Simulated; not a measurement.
# InAg2Tm, PBE: a self-consistent calculation at fixed positions

Program: an electronic-structure code (development build), plane waves with its own PAW datasets. The cell is strained, with displaced atoms. It was generated, and needn't be a real material.

## Input

Lengths are in Å, energies in eV and positions fractional. Keys for the starting density, mixing and convergence are left out.

```yaml
crystal:
  lattice:
    - [0.016551, 3.33197, 3.410214]
    - [3.398432, 0.042527, 3.384237]
    - [3.453486, 3.361047, -0.012527]
  atoms:
    - { symbol: In, position: [0.072417, 0.983309, 0.970252] }
    - { symbol: Ag, position: [0.219132, 0.259818, 0.282272] }
    - { symbol: Ag, position: [0.709785, 0.77218, 0.744759] }
    - { symbol: Tm, position: [0.497792, 0.557914, 0.418443] }
kpoints:
  mp_grid: { grid: [5, 5, 5], shift: [0.0, 0.0, 0.0] }
magnetization:
  spin_polarized: false
scf:
  occupations: { method: fermi_dirac }
  lower_state_search: "off"
hamiltonian:
  pseudopotentials: { kind: paw }
  xc: pbe
basis:
  ecutwfc: 420
```

## Result

- Free energy: -33690.2855 eV per cell, -8422.5714 eV per atom (its zero depends on the PAW datasets)
- Energy extrapolated to zero smearing: -33690.0797 eV per cell
- Valence electrons: 74
- k-points at the start of the run: 63
- Spin: not polarised

Electrons near each atom are the smooth valence density's integral over a sphere (radii in Å: In 1.40, Ag 1.40, Tm 1.40). The spheres may overlap, only waves up to 11 Å⁻¹ are summed, and the values aren't ionic charges.

| Atom | Electrons |
|---|---|
| In 1 | 11.68 |
| Ag 2 | 18.24 |
| Ag 3 | 18.30 |
| Tm 4 | 21.11 |

Long-wave Fourier components of the smooth valence density, as its integral over the cell times exp(-iG·r), in electrons:

| h k l | d, Å | Re | Im |
|---|---|---|---|
| 0 0 1 | 3.941 | -10.1 | -6.86 |
| 1 1 1 | 3.923 | -5.44 | -4.31 |
| 1 0 0 | 3.896 | -10.5 | -4.49 |
| 0 1 0 | 3.857 | -6.46 | 7.22 |
| 0 1 1 | 3.417 | -2.16 | 10.0 |
| 1 1 0 | 3.403 | -3.49 | -12.1 |
| 1 0 1 | 3.325 | -4.19 | 2.50 |
| 1 0 -1 | 2.425 | 36.7 | -3.82 |
| 1 1 2 | 2.409 | 36.9 | 7.69 |
| 1 2 1 | 2.398 | 39.9 | -4.36 |
| 2 1 1 | 2.383 | 37.8 | 4.21 |
| 0 1 -1 | 2.373 | 34.7 | -11.1 |
| 1 -1 0 | 2.358 | 36.6 | 8.31 |
| 0 1 2 | 2.072 | -1.86 | -6.04 |

This state isn't known to be the ground state.
